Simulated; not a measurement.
# Pu, PBE: a self-consistent calculation at fixed positions

Program: an electronic-structure code (development build), plane waves with its own PAW datasets. The cell is a known structure type with other elements put in, at an estimated volume. It was generated, and needn't be a real material.

## Input

Lengths are in Å, energies in eV and positions fractional. Keys for the starting density, mixing and convergence are left out.

```yaml
crystal:
  lattice:
    - [-1.92843, 1.92843, 1.92843]
    - [1.92843, -1.92843, 1.92843]
    - [1.92843, 1.92843, -1.92843]
  atoms:
    - { symbol: Pu, position: [0.0, 0.0, 0.0] }
kpoints:
  mp_grid: { grid: [7, 7, 7], shift: [0.0, 0.0, 0.0] }
magnetization:
  spin_polarized: false
scf:
  occupations: { method: fermi_dirac, width: 0.0133 }
  lower_state_search: "off"
hamiltonian:
  pseudopotentials: { kind: paw }
  xc: pbe
basis:
  ecutwfc: 420
```

## Result

- Free energy: -15069.5882 eV per cell, -15069.5882 eV per atom (its zero depends on the PAW datasets)
- Energy extrapolated to zero smearing: -15069.5840 eV per cell
- Valence electrons: 16
- k-points at the start of the run: 20
- Spin: not polarised

Electrons near each atom are the smooth valence density's integral over a sphere (radii in Å: Pu 1.40). The spheres may overlap, only waves up to 11 Å⁻¹ are summed, and the values aren't ionic charges.

| Atom | Electrons |
|---|---|
| Pu 1 | 13.28 |

Long-wave Fourier components of the smooth valence density, as the integral over the cell of the density times exp(-iG·r), in electrons:

| h k l | d, Å | Re | Im |
|---|---|---|---|
| 0 0 1 | 2.727 | 6.39 | 0.00 |
| 0 1 0 | 2.727 | 6.39 | 0.00 |
| 0 1 -1 | 2.727 | 6.39 | 0.00 |
| 1 0 0 | 2.727 | 6.39 | 0.00 |
| 1 0 -1 | 2.727 | 6.39 | 0.00 |
| 1 -1 0 | 2.727 | 6.39 | 0.00 |
| 1 1 -1 | 1.928 | 3.17 | 0.00 |
| 1 -1 1 | 1.928 | 3.17 | 0.00 |
| 1 -1 -1 | 1.928 | 3.17 | 0.00 |
| 0 1 1 | 1.575 | 1.47 | 0.00 |
| 0 1 -2 | 1.575 | 1.47 | 0.00 |
| 0 2 -1 | 1.575 | 1.47 | 0.00 |
| 1 0 1 | 1.575 | 1.47 | 0.00 |
| 1 0 -2 | 1.575 | 1.47 | 0.00 |

This state isn't known to be the ground state.
